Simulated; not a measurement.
# RhF3, LDA +U with spin-orbit coupling: a self-consistent calculation at fixed positions

Program: an electronic-structure code (development build), plane waves with its own PAW datasets. The cell is a known structure type with other elements put in, at an estimated volume. It was generated, and needn't be a real material.

## Input

Lengths are in Å, energies in eV and positions fractional. Keys for the starting density, mixing and convergence are left out.

```yaml
crystal:
  lattice:
    - [3.88638044, 0.0, 0.0]
    - [0.0, 3.88638044, 0.0]
    - [0.0, 0.0, 3.88638044]
  atoms:
    - { symbol: Rh, position: [0.0, 0.0, 0.0] }
    - { symbol: F, position: [0.5, 0.0, 0.0] }
    - { symbol: F, position: [0.0, 0.5, 0.0] }
    - { symbol: F, position: [0.0, 0.0, 0.5] }
kpoints:
  mp_grid: { grid: [5, 5, 5], shift: [0.0, 0.0, 0.0] }
magnetization:
  noncollinear: true
  spin_orbit: true
scf:
  occupations: { method: fermi_dirac, width: 0.0247 }
hamiltonian:
  pseudopotentials: { kind: paw_fr }
  xc: lda
  hubbard:
    projectors: all-electron-ortho-atomic
    sites: [{ species: Rh, l: d, u: 4.27, j: 0.68 }]
basis:
  ecutwfc: 420
```

## Result

- Free energy: -8656.6421 eV per cell, -2164.1605 eV per atom (its zero depends on the PAW datasets)
- Energy extrapolated to zero smearing: -8656.6421 eV per cell
- Valence electrons: 38
- k-points at the start of the run: 10
- Spin: spinor wavefunctions, with every site's spin moment under 0.01 μB

Electrons near each atom are the smooth valence density's integral over a sphere (radii in Å: Rh 1.40, F 0.96). The spheres may overlap, only waves up to 11 Å⁻¹ are summed, and the values aren't ionic charges.

| Atom | Electrons |
|---|---|
| Rh 1 | 16.74 |
| F 2 | 6.75 |
| F 3 | 6.75 |
| F 4 | 6.75 |

Eigenvalues of the Hubbard occupation matrices (spin and orbital together):

- Rh 1 4d: 0.29 0.29 0.29 0.29 0.99 0.99 0.99 0.99 0.99 0.99

Long-wave Fourier components of the smooth valence density, as the integral over the cell of the density times exp(-iG·r), in electrons:

| h k l | d, Å | Re | Im |
|---|---|---|---|
| 0 0 1 | 3.886 | 18.3 | 0.00 |
| 0 1 0 | 3.886 | 18.3 | 0.00 |
| 1 0 0 | 3.886 | 18.3 | 0.00 |
| 0 1 1 | 2.748 | 4.50 | 0.00 |
| 0 1 -1 | 2.748 | 4.50 | 0.00 |
| 1 0 1 | 2.748 | 4.50 | 0.00 |
| 1 0 -1 | 2.748 | 4.50 | 0.00 |
| 1 1 0 | 2.748 | 4.50 | 0.00 |
| 1 -1 0 | 2.748 | 4.50 | 0.00 |
| 1 1 1 | 2.244 | -5.42 | 0.00 |
| 1 1 -1 | 2.244 | -5.42 | 0.00 |
| 1 -1 1 | 2.244 | -5.42 | 0.00 |
| 1 -1 -1 | 2.244 | -5.42 | 0.00 |
| 0 0 2 | 1.943 | 17.8 | 0.00 |

This state isn't known to be the ground state.
